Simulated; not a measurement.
# Nb5Pd4P4, r2SCAN: a self-consistent calculation at fixed positions

Program: an electronic-structure code (development build), plane waves with its own PAW datasets. The cell matches entry 6000047 of the Crystallography Open Database, at 1.033 times its volume per atom.

## Input

Lengths are in Å, energies in eV and positions fractional. Keys for the starting density, mixing and convergence are left out.

```yaml
crystal:
  lattice:
    - [-5.20901711, 5.20901711, 1.83838743]
    - [5.20901711, -5.20901711, 1.83838743]
    - [5.20901711, 5.20901711, -1.83838743]
  atoms:
    - { symbol: Nb, position: [0.0, 0.0, 0.0] }
    - { symbol: Nb, position: [0.37722, 0.31039, 0.68761] }
    - { symbol: Nb, position: [0.31039, 0.62278, 0.93317] }
    - { symbol: Nb, position: [0.62278, 0.68961, 0.31239] }
    - { symbol: Nb, position: [0.68961, 0.37722, 0.06683] }
    - { symbol: Pd, position: [0.11385, 0.40535, 0.5192] }
    - { symbol: Pd, position: [0.40535, 0.88615, 0.2915] }
    - { symbol: Pd, position: [0.88615, 0.59465, 0.4808] }
    - { symbol: Pd, position: [0.59465, 0.11385, 0.7085] }
    - { symbol: P, position: [0.2434, 0.0608, 0.3042] }
    - { symbol: P, position: [0.0608, 0.7566, 0.8174] }
    - { symbol: P, position: [0.7566, 0.9392, 0.6958] }
    - { symbol: P, position: [0.9392, 0.2434, 0.1826] }
kpoints:
  mp_grid: { grid: [5, 5, 3], shift: [0.0, 0.0, 0.0] }
magnetization:
  spin_polarized: false
scf:
  occupations: { method: fermi_dirac }
  lower_state_search: "off"
hamiltonian:
  pseudopotentials: { kind: paw }
  xc: r2scan
basis:
  ecutwfc: 500
```

## Result

- Free energy: -53808.4674 eV per cell, -4139.1129 eV per atom (its zero depends on the PAW datasets)
- Energy extrapolated to zero smearing: -53808.3771 eV per cell
- Valence electrons: 157
- k-points at the start of the run: 38
- Spin: not polarised

Electrons near each atom are the smooth valence density's integral over a sphere (radii in Å: Nb 1.40, Pd 1.40, P 1.39). The spheres may overlap, only waves up to 11 Å⁻¹ are summed, and the values aren't ionic charges.

| Atom | Electrons |
|---|---|
| Nb 1 | 11.50 |
| Nb 2 | 11.30 |
| Nb 3 | 11.30 |
| Nb 4 | 11.30 |
| Nb 5 | 11.30 |
| Pd 6 | 17.64 |
| Pd 7 | 17.63 |
| Pd 8 | 17.64 |
| Pd 9 | 17.63 |
| P 10 | 5.12 |
| P 11 | 5.12 |
| P 12 | 5.12 |
| P 13 | 5.12 |

Long-wave Fourier components of the smooth valence density, as its integral over the cell times exp(-iG·r), in electrons:

| h k l | d, Å | Re | Im |
|---|---|---|---|
| 0 0 1 | 7.367 | -17.2 | 0.00 |
| 1 -1 0 | 7.367 | -17.2 | 0.00 |
| 1 -1 1 | 5.209 | 9.91 | 0.00 |
| 1 -1 -1 | 5.209 | 9.91 | 0.00 |
| 0 0 2 | 3.683 | 3.23 | 0.00 |
| 2 -2 0 | 3.683 | 3.23 | 0.00 |
| 0 1 0 | 3.467 | -6.59 | 0.00 |
| 0 1 -1 | 3.467 | -6.59 | 0.00 |
| 1 0 0 | 3.467 | -6.59 | 0.00 |
| 1 0 -1 | 3.467 | -6.59 | 0.00 |
| 1 -1 2 | 3.295 | 4.13 | 0.00 |
| 1 -1 -2 | 3.295 | 13.6 | 0.00 |
| 2 -2 1 | 3.295 | 13.6 | 0.00 |
| 2 -2 -1 | 3.295 | 4.12 | 0.00 |

This state isn't known to be the ground state.
